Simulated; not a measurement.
# La2Au2Ge2, revPBE: a self-consistent calculation at fixed positions

Program: an electronic-structure code (development build), plane waves with its own PAW datasets. The cell matches entry 1510164 of the Crystallography Open Database, at 0.998 times its volume per atom.

## Input

Lengths are in Å, energies in eV and positions fractional. Keys for the starting density, mixing and convergence are left out.

```yaml
crystal:
  lattice:
    - [4.459067, 0.0, 0.0]
    - [-2.229533, 3.86167, 0.0]
    - [0.0, 0.0, 8.155135]
  atoms:
    - { symbol: La, position: [0.0, 0.0, 0.0096] }
    - { symbol: La, position: [0.0, 0.0, 0.5096] }
    - { symbol: Au, position: [0.3333, 0.6667, 0.25] }
    - { symbol: Au, position: [0.6666, 0.3333, 0.75] }
    - { symbol: Ge, position: [0.3333, 0.6667, 0.7773] }
    - { symbol: Ge, position: [0.6666, 0.3333, 0.2773] }
kpoints:
  mp_grid: { grid: [5, 5, 3], shift: [0.0, 0.0, 0.0] }
magnetization:
  spin_polarized: false
scf:
  occupations: { method: gaussian, width: 0.1565 }
  lower_state_search: "off"
hamiltonian:
  pseudopotentials: { kind: paw }
  xc: revpbe
basis:
  ecutwfc: 420
```

## Result

- Free energy: -47436.0177 eV per cell, -7906.0029 eV per atom (its zero depends on the PAW datasets)
- Energy extrapolated to zero smearing: -47436.0040 eV per cell
- Valence electrons: 88
- k-points at the start of the run: 24
- Spin: not polarised

Electrons near each atom are the smooth valence density's integral over a sphere (radii in Å: La 1.40, Au 1.40, Ge 1.40). The spheres may overlap, only waves up to 11 Å⁻¹ are summed, and the values aren't ionic charges.

| Atom | Electrons |
|---|---|
| La 1 | 8.20 |
| La 2 | 8.20 |
| Au 3 | 18.01 |
| Au 4 | 18.01 |
| Ge 5 | 13.12 |
| Ge 6 | 13.12 |

Long-wave Fourier components of the smooth valence density, as its integral over the cell times exp(-iG·r), in electrons:

| h k l | d, Å | Re | Im |
|---|---|---|---|
| 0 0 2 | 4.078 | -38.0 | 6.13 |
| 0 1 0 | 3.862 | -13.7 | 0.00 |
| 1 0 0 | 3.862 | -13.7 | -0.01 |
| 1 -1 0 | 3.862 | -13.7 | -0.01 |
| 0 1 1 | 3.490 | 4.87 | 3.17 |
| 0 1 -1 | 3.490 | -4.87 | 3.17 |
| 1 0 1 | 3.490 | -4.87 | -3.18 |
| 1 0 -1 | 3.490 | 4.87 | -3.17 |
| 1 -1 1 | 3.490 | 4.87 | 3.18 |
| 1 -1 -1 | 3.490 | -4.87 | 3.17 |
| 0 1 2 | 2.804 | 26.7 | -3.99 |
| 0 1 -2 | 2.804 | 26.7 | 3.99 |
| 1 0 2 | 2.804 | 26.7 | -3.99 |
| 1 0 -2 | 2.804 | 26.7 | 4.00 |

This state isn't known to be the ground state.
